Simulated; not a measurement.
# LaSi2Fe2, r2SCAN: a self-consistent calculation at fixed positions

Program: an electronic-structure code (development build), plane waves with its own PAW datasets. The cell is a known structure type with other elements put in, at an estimated volume. It was generated, and needn't be a real material.

## Input

Lengths are in Å, energies in eV and positions fractional. Keys for the starting density, mixing and convergence are left out.

```yaml
crystal:
  lattice:
    - [0.0, 4.105255, 0.0]
    - [4.105255, 0.0, 0.0]
    - [2.052627, 2.052627, -5.118041]
  atoms:
    - { symbol: La, position: [0.0, 0.0, 0.0] }
    - { symbol: Si, position: [0.3648, 0.3648, 0.2704] }
    - { symbol: Si, position: [0.6352, 0.6352, 0.7296] }
    - { symbol: Fe, position: [0.75, 0.25, 0.5] }
    - { symbol: Fe, position: [0.25, 0.75, 0.5] }
kpoints:
  mp_grid: { grid: [5, 5, 4], shift: [0.5, 0.5, 0.5] }
magnetization:
  spin_polarized: false
scf:
  occupations: { method: gaussian, width: 0.0203 }
  lower_state_search: "off"
hamiltonian:
  pseudopotentials: { kind: paw }
  xc: r2scan
basis:
  ecutwfc: 500
```

## Result

- Free energy: -16516.2863 eV per cell, -3303.2573 eV per atom (its zero depends on the PAW datasets)
- Energy extrapolated to zero smearing: -16516.2859 eV per cell
- Valence electrons: 51
- k-points at the start of the run: 30
- Spin: not polarised

Electrons near each atom are the smooth valence density's integral over a sphere (radii in Å: La 1.40, Si 1.40, Fe 1.40). The spheres may overlap, only waves up to 11 Å⁻¹ are summed, and the values aren't ionic charges.

| Atom | Electrons |
|---|---|
| La 1 | 8.21 |
| Si 2 | 3.63 |
| Si 3 | 3.63 |
| Fe 4 | 15.93 |
| Fe 5 | 15.93 |

Long-wave Fourier components of the smooth valence density, as its integral over the cell times exp(-iG·r), in electrons:

| h k l | d, Å | Re | Im |
|---|---|---|---|
| 0 0 1 | 5.118 | -21.6 | 0.00 |
| 0 1 0 | 3.810 | 3.21 | 0.00 |
| 0 1 1 | 3.810 | 3.21 | 0.00 |
| 1 0 0 | 3.810 | 3.21 | 0.00 |
| 1 0 1 | 3.810 | 3.21 | 0.00 |
| 1 1 1 | 2.903 | -16.8 | 0.00 |
| 1 -1 0 | 2.903 | -16.8 | 0.00 |
| 0 1 2 | 2.624 | 4.19 | 0.00 |
| 0 1 -1 | 2.624 | 4.20 | 0.00 |
| 1 0 2 | 2.624 | 4.19 | 0.00 |
| 1 0 -1 | 2.624 | 4.20 | 0.00 |
| 0 0 2 | 2.559 | 22.2 | 0.00 |
| 1 1 0 | 2.525 | 23.1 | 0.00 |
| 1 1 2 | 2.525 | 23.1 | 0.00 |

This state isn't known to be the ground state.
